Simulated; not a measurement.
# Cl10Bi2, PBE: a self-consistent calculation at fixed positions

Program: an electronic-structure code (development build), plane waves with its own PAW datasets. The cell is a known structure type with other elements put in, then strained and with its atoms displaced. It was generated, and needn't be a real material.

## Input

Lengths are in Å, energies in eV and positions fractional. Keys for the starting density, mixing and convergence are left out.

```yaml
crystal:
  lattice:
    - [4.032516, 5.772177, -0.001898]
    - [4.041615, -5.778567, 0.001934]
    - [2.249019, 0.000941, -8.165542]
  atoms:
    - { symbol: Cl, position: [0.315121, 0.717496, 0.73676] }
    - { symbol: Cl, position: [0.683937, 0.280291, 0.24573] }
    - { symbol: Cl, position: [0.370749, 0.273922, 0.671436] }
    - { symbol: Cl, position: [0.709872, 0.613502, 0.84011] }
    - { symbol: Cl, position: [0.626233, 0.731783, 0.339568] }
    - { symbol: Cl, position: [0.239131, 0.355789, 0.173209] }
    - { symbol: Cl, position: [0.135696, 0.893282, 0.422868] }
    - { symbol: Cl, position: [0.119665, 0.854575, 0.072465] }
    - { symbol: Cl, position: [0.845306, 0.111508, 0.560841] }
    - { symbol: Cl, position: [0.848291, 0.111233, 0.964378] }
    - { symbol: Bi, position: [0.109244, 0.957724, 0.746033] }
    - { symbol: Bi, position: [0.915196, 0.026286, 0.26643] }
kpoints:
  mp_grid: { grid: [3, 3, 3], shift: [0.0, 0.5, 0.5] }
magnetization:
  spin_polarized: false
scf:
  occupations: { method: fermi_dirac }
  lower_state_search: "off"
hamiltonian:
  pseudopotentials: { kind: paw }
  xc: pbe
basis:
  ecutwfc: 420
```

## Result

- Free energy: -35591.7775 eV per cell, -2965.9815 eV per atom (its zero depends on the PAW datasets)
- Energy extrapolated to zero smearing: -35591.6154 eV per cell
- Valence electrons: 100
- k-points at the start of the run: 14
- Spin: not polarised

Electrons near each atom are the smooth valence density's integral over a sphere (radii in Å: Cl 1.28, Bi 1.40). The spheres may overlap, only waves up to 11 Å⁻¹ are summed, and the values aren't ionic charges.

| Atom | Electrons |
|---|---|
| Cl 1 | 6.08 |
| Cl 2 | 6.00 |
| Cl 3 | 6.24 |
| Cl 4 | 5.98 |
| Cl 5 | 6.22 |
| Cl 6 | 6.07 |
| Cl 7 | 6.19 |
| Cl 8 | 6.15 |
| Cl 9 | 6.12 |
| Cl 10 | 6.10 |
| Bi 11 | 12.67 |
| Bi 12 | 12.76 |

Long-wave Fourier components of the smooth valence density, as its integral over the cell times exp(-iG·r), in electrons:

| h k l | d, Å | Re | Im |
|---|---|---|---|
| 0 0 1 | 8.166 | -1.64 | -1.96 |
| 0 1 0 | 6.460 | 29.7 | 1.17 |
| 1 0 0 | 6.450 | 21.4 | -0.57 |
| 1 -1 0 | 5.775 | 23.5 | -1.21 |
| 0 1 1 | 5.715 | -13.2 | -2.19 |
| 1 0 1 | 5.711 | 17.8 | -3.56 |
| 1 -1 1 | 4.717 | 11.5 | -2.58 |
| 1 -1 -1 | 4.714 | -14.4 | 0.71 |
| 0 1 -1 | 4.598 | 2.35 | 1.74 |
| 1 0 -1 | 4.593 | -10.8 | 4.49 |
| 0 0 2 | 4.083 | -25.2 | 0.10 |
| 1 1 1 | 3.944 | 7.12 | 0.43 |
| 1 1 0 | 3.892 | 32.8 | 0.39 |
| 0 1 2 | 3.856 | -16.5 | 0.20 |

This state isn't known to be the ground state.
